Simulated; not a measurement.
# YRu2Ge2, LDA: a self-consistent calculation at fixed positions

Program: an electronic-structure code (development build), plane waves with its own PAW datasets. The cell is strained, with displaced atoms. It was generated, and needn't be a real material.

## Input

Lengths are in Å, energies in eV and positions fractional. Keys for the starting density, mixing and convergence are left out.

```yaml
crystal:
  lattice:
    - [0.052453, 4.30054, 0.148411]
    - [4.313734, 0.052453, -0.022449]
    - [2.209227, 2.003725, -4.772183]
  atoms:
    - { symbol: "Y", position: [0.138519, 0.022978, 0.970773] }
    - { symbol: Ru, position: [0.702306, 0.267921, 0.525522] }
    - { symbol: Ru, position: [0.225259, 0.671504, 0.539113] }
    - { symbol: Ge, position: [0.408881, 0.363468, 0.241083] }
    - { symbol: Ge, position: [0.5869, 0.637369, 0.7661] }
kpoints:
  mp_grid: { grid: [5, 5, 4], shift: [0.0, 0.5, 0.5] }
magnetization:
  spin_polarized: false
scf:
  occupations: { method: gaussian, width: 0.0392 }
  lower_state_search: "off"
hamiltonian:
  pseudopotentials: { kind: paw }
  xc: lda
basis:
  ecutwfc: 420
```

## Result

- Free energy: -23694.6506 eV per cell, -4738.9301 eV per atom (its zero depends on the PAW datasets)
- Energy extrapolated to zero smearing: -23694.6495 eV per cell
- Valence electrons: 71
- k-points at the start of the run: 50
- Spin: not polarised

Electrons near each atom are the smooth valence density's integral over a sphere (radii in Å: Y 1.40, Ru 1.40, Ge 1.40). The spheres may overlap, only waves up to 11 Å⁻¹ are summed, and the values aren't ionic charges.

| Atom | Electrons |
|---|---|
| Y 1 | 9.00 |
| Ru 2 | 15.41 |
| Ru 3 | 15.34 |
| Ge 4 | 13.50 |
| Ge 5 | 13.73 |

Long-wave Fourier components of the smooth valence density, as its integral over the cell times exp(-iG·r), in electrons:

| h k l | d, Å | Re | Im |
|---|---|---|---|
| 0 0 1 | 4.826 | -16.0 | 6.71 |
| 1 0 0 | 4.028 | -16.2 | -6.04 |
| 0 1 1 | 3.955 | -4.89 | 0.65 |
| 0 1 0 | 3.920 | -14.6 | -2.31 |
| 1 0 1 | 3.823 | -5.15 | -4.09 |
| 1 1 1 | 3.081 | 4.19 | -8.49 |
| 1 -1 0 | 3.005 | 4.42 | -3.89 |
| 1 0 -1 | 2.666 | 11.0 | -3.39 |
| 1 1 0 | 2.648 | 20.2 | 2.99 |
| 1 -1 -1 | 2.619 | 24.7 | 0.57 |
| 0 1 2 | 2.594 | 9.96 | 1.30 |
| 0 1 -1 | 2.564 | 21.5 | 1.05 |
| 1 1 2 | 2.549 | 19.6 | -2.38 |
| 1 0 2 | 2.491 | 14.1 | -1.93 |

This state isn't known to be the ground state.
